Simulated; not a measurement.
# Ca4Ge8, PBE: a self-consistent calculation at fixed positions

Program: an electronic-structure code (development build), plane waves with its own PAW datasets. The cell is a known structure type with other elements put in, then strained and with its atoms displaced. It was generated, and needn't be a real material.

## Input

Lengths are in Å, energies in eV and positions fractional. Keys for the starting density, mixing and convergence are left out.

```yaml
crystal:
  lattice:
    - [4.22044, 0.00094, 0.131759]
    - [-2.109406, 3.616903, 0.004738]
    - [0.539979, 0.334177, 17.206239]
  atoms:
    - { symbol: Ca, position: [0.992721, 0.988833, 0.253175] }
    - { symbol: Ca, position: [0.982611, 0.982337, 0.755415] }
    - { symbol: Ge, position: [0.334002, 0.653614, 0.146541] }
    - { symbol: Ge, position: [0.668067, 0.343726, 0.643977] }
    - { symbol: Ge, position: [0.332769, 0.662932, 0.349604] }
    - { symbol: Ge, position: [0.656806, 0.319529, 0.855585] }
    - { symbol: Ge, position: [0.319475, 0.645285, 0.6099] }
    - { symbol: Ge, position: [0.641531, 0.32956, 0.114013] }
    - { symbol: Ge, position: [0.32156, 0.659188, 0.887647] }
    - { symbol: Ge, position: [0.667358, 0.324958, 0.383995] }
    - { symbol: Ca, position: [0.993107, 0.98258, 0.000815] }
    - { symbol: Ca, position: [0.00839, 0.992162, 0.497599] }
kpoints:
  mp_grid: { grid: [5, 5, 1], shift: [0.5, 0.0, 0.0] }
magnetization:
  spin_polarized: false
scf:
  occupations: { method: fermi_dirac }
  lower_state_search: "off"
hamiltonian:
  pseudopotentials: { kind: paw }
  xc: pbe
basis:
  ecutwfc: 420
```

## Result

- Free energy: -41631.0693 eV per cell, -3469.2558 eV per atom (its zero depends on the PAW datasets)
- Energy extrapolated to zero smearing: -41630.9610 eV per cell
- Valence electrons: 152
- k-points at the start of the run: 13
- Spin: not polarised

Electrons near each atom are the smooth valence density's integral over a sphere (radii in Å: Ca 1.40, Ge 1.40). The spheres may overlap, only waves up to 11 Å⁻¹ are summed, and the values aren't ionic charges.

| Atom | Electrons |
|---|---|
| Ca 1 | 8.56 |
| Ca 2 | 8.51 |
| Ge 3 | 13.12 |
| Ge 4 | 13.09 |
| Ge 5 | 13.13 |
| Ge 6 | 13.14 |
| Ge 7 | 13.08 |
| Ge 8 | 13.12 |
| Ge 9 | 13.14 |
| Ge 10 | 13.11 |
| Ca 11 | 8.48 |
| Ca 12 | 8.44 |

Long-wave Fourier components of the smooth valence density, as its integral over the cell times exp(-iG·r), in electrons:

| h k l | d, Å | Re | Im |
|---|---|---|---|
| 0 0 1 | 17.171 | 0.36 | -1.16 |
| 0 0 2 | 8.586 | -6.10 | 1.08 |
| 0 0 3 | 5.724 | -0.19 | 2.36 |
| 0 0 4 | 4.293 | -53.9 | -3.52 |
| 1 -1 0 | 3.643 | -14.8 | -1.12 |
| 1 0 0 | 3.639 | -17.5 | -1.08 |
| 0 1 0 | 3.615 | -18.8 | 0.08 |
| 1 0 1 | 3.614 | -7.18 | 1.37 |
| 1 -1 1 | 3.589 | 6.18 | -1.00 |
| 0 1 1 | 3.566 | 5.92 | -0.10 |
| 1 -1 -1 | 3.539 | -4.66 | 0.43 |
| 0 1 -1 | 3.510 | -4.12 | 0.61 |
| 1 0 -1 | 3.508 | 3.98 | -1.97 |
| 1 0 2 | 3.443 | 1.85 | 0.39 |

This state isn't known to be the ground state.
